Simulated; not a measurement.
# Mo2Sb2O10Sn, PBE: a self-consistent calculation at fixed positions

Program: an electronic-structure code (development build), plane waves with its own PAW datasets. The cell is a crystal's, with a point defect. It was generated, and needn't be a real material.

## Input

Lengths are in Å, energies in eV and positions fractional. Keys for the starting density, mixing and convergence are left out.

```yaml
crystal:
  lattice:
    - [4.295713, 4.297676, 0.130289]
    - [3.952521, -3.94537, -0.160167]
    - [3.880304, -0.093648, -7.312574]
  atoms:
    - { symbol: Mo, position: [0.74453, 0.259512, 0.495859] }
    - { symbol: Mo, position: [0.256096, 0.746167, 0.999061] }
    - { symbol: Sb, position: [0.848327, 0.619498, 0.778537] }
    - { symbol: Sb, position: [0.614161, 0.845099, 0.276905] }
    - { symbol: O, position: [0.067832, 0.411511, 0.27241] }
    - { symbol: O, position: [0.41326, 0.065019, 0.771427] }
    - { symbol: O, position: [0.915402, 0.880138, 0.586373] }
    - { symbol: O, position: [0.871495, 0.911976, 0.085984] }
    - { symbol: O, position: [0.091449, 0.544389, 0.85898] }
    - { symbol: O, position: [0.545785, 0.094318, 0.357332] }
    - { symbol: O, position: [0.791689, 0.381937, 0.725017] }
    - { symbol: O, position: [0.377516, 0.798242, 0.218776] }
    - { symbol: O, position: [0.551703, 0.54208, 0.94972] }
    - { symbol: O, position: [0.54492, 0.55673, 0.448437] }
    - { symbol: Sn, position: [0.244784, 0.264224, 0.500312] }
kpoints:
  mp_grid: { grid: [3, 4, 3], shift: [0.0, 0.0, 0.5] }
magnetization:
  spin_polarized: false
scf:
  occupations: { method: fermi_dirac }
  lower_state_search: "off"
hamiltonian:
  pseudopotentials: { kind: paw }
  xc: pbe
basis:
  ecutwfc: 420
```

## Result

- Free energy: -34561.4957 eV per cell, -2304.0997 eV per atom (its zero depends on the PAW datasets)
- Energy extrapolated to zero smearing: -34561.2677 eV per cell
- Valence electrons: 132
- k-points at the start of the run: 19
- Spin: not polarised

Electrons near each atom are the smooth valence density's integral over a sphere (radii in Å: Mo 1.40, Sb 1.40, O 0.95, Sn 1.40). The spheres may overlap, only waves up to 11 Å⁻¹ are summed, and the values aren't ionic charges.

| Atom | Electrons |
|---|---|
| Mo 1 | 12.29 |
| Mo 2 | 12.10 |
| Sb 3 | 15.86 |
| Sb 4 | 15.78 |
| O 5 | 5.52 |
| O 6 | 5.49 |
| O 7 | 5.91 |
| O 8 | 5.71 |
| O 9 | 5.71 |
| O 10 | 5.83 |
| O 11 | 5.96 |
| O 12 | 5.87 |
| O 13 | 5.68 |
| O 14 | 6.00 |
| Sn 15 | 12.05 |

Long-wave Fourier components of the smooth valence density, as its integral over the cell times exp(-iG·r), in electrons:

| h k l | d, Å | Re | Im |
|---|---|---|---|
| 0 0 1 | 7.285 | -11.8 | -0.21 |
| 1 0 0 | 5.744 | -7.40 | 11.7 |
| 1 0 1 | 5.461 | -0.46 | 6.04 |
| 0 1 1 | 5.269 | 0.97 | 16.9 |
| 0 1 0 | 5.161 | -8.46 | 11.6 |
| 1 1 1 | 4.112 | 9.05 | -0.36 |
| 1 -1 0 | 4.103 | -10.9 | 0.96 |
| 1 0 -1 | 3.929 | 10.3 | -29.0 |
| 0 1 2 | 3.722 | 0.05 | -28.6 |
| 1 -1 -1 | 3.688 | -41.2 | -0.48 |
| 1 0 2 | 3.665 | 0.40 | -27.0 |
| 0 0 2 | 3.642 | 0.00 | 13.3 |
| 1 1 0 | 3.620 | -12.0 | -3.19 |
| 0 1 -1 | 3.609 | -9.31 | 46.0 |

This state isn't known to be the ground state.
